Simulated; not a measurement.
# Pd2Ce2Nb4, a composed functional: a self-consistent calculation at fixed positions

Program: an electronic-structure code (development build), plane waves with its own PAW datasets. The cell is a known structure type with other elements put in, then strained and with its atoms displaced. It was generated, and needn't be a real material.

## Input

Lengths are in Å, energies in eV and positions fractional. Keys for the starting density, mixing and convergence are left out.

```yaml
crystal:
  lattice:
    - [4.338361, -0.001972, -0.01087]
    - [2.171464, -5.022041, -0.02117]
    - [0.017493, -0.021865, -6.987641]
  atoms:
    - { symbol: Pd, position: [0.712667, 0.553758, 0.762732] }
    - { symbol: Pd, position: [0.274685, 0.459425, 0.221963] }
    - { symbol: Ce, position: [0.419126, 0.172576, 0.738092] }
    - { symbol: Ce, position: [0.546191, 0.839105, 0.268908] }
    - { symbol: Nb, position: [0.175973, 0.716128, 0.952282] }
    - { symbol: Nb, position: [0.861216, 0.264565, 0.461246] }
    - { symbol: Nb, position: [0.904826, 0.253485, 0.053803] }
    - { symbol: Nb, position: [0.097411, 0.727105, 0.536555] }
kpoints:
  mp_grid: { grid: [5, 4, 3], shift: [0.0, 0.5, 0.0] }
magnetization:
  spin_polarized: false
scf:
  occupations: { method: fermi_dirac }
  lower_state_search: "off"
hamiltonian:
  pseudopotentials: { kind: paw }
  xc: { exchange: { rpw86: 0.55, pbe: 0.45 }, correlation: pbe }
basis:
  ecutwfc: 420
```

## Result

- Free energy: -45504.2436 eV per cell, -5688.0305 eV per atom (its zero depends on the PAW datasets)
- Energy extrapolated to zero smearing: -45504.0387 eV per cell
- Valence electrons: 112
- k-points at the start of the run: 30
- Spin: not polarised

Electrons near each atom are the smooth valence density's integral over a sphere (radii in Å: Pd 1.40, Ce 1.40, Nb 1.40). The spheres may overlap, only waves up to 11 Å⁻¹ are summed, and the values aren't ionic charges.

| Atom | Electrons |
|---|---|
| Pd 1 | 17.77 |
| Pd 2 | 17.87 |
| Ce 3 | 9.60 |
| Ce 4 | 9.61 |
| Nb 5 | 11.72 |
| Nb 6 | 11.56 |
| Nb 7 | 11.54 |
| Nb 8 | 11.57 |

Long-wave Fourier components of the smooth valence density, as its integral over the cell times exp(-iG·r), in electrons:

| h k l | d, Å | Re | Im |
|---|---|---|---|
| 0 0 1 | 6.987 | 1.76 | -0.32 |
| 0 1 0 | 5.021 | -25.5 | 0.61 |
| 0 1 1 | 4.090 | -9.92 | -1.41 |
| 0 1 -1 | 4.065 | 1.80 | 0.32 |
| 1 1 0 | 3.984 | 8.33 | -1.05 |
| 1 0 0 | 3.981 | 6.40 | -2.81 |
| 0 0 2 | 3.494 | -9.33 | -2.20 |
| 1 1 1 | 3.471 | 13.5 | -2.24 |
| 1 0 1 | 3.462 | -15.8 | -6.68 |
| 1 0 -1 | 3.456 | 13.3 | -3.77 |
| 1 1 -1 | 3.450 | -10.3 | -0.78 |
| 0 1 2 | 2.876 | 9.25 | 1.17 |
| 0 1 -2 | 2.859 | 18.6 | -2.30 |
| 1 2 0 | 2.651 | -10.5 | -1.57 |

This state isn't known to be the ground state.
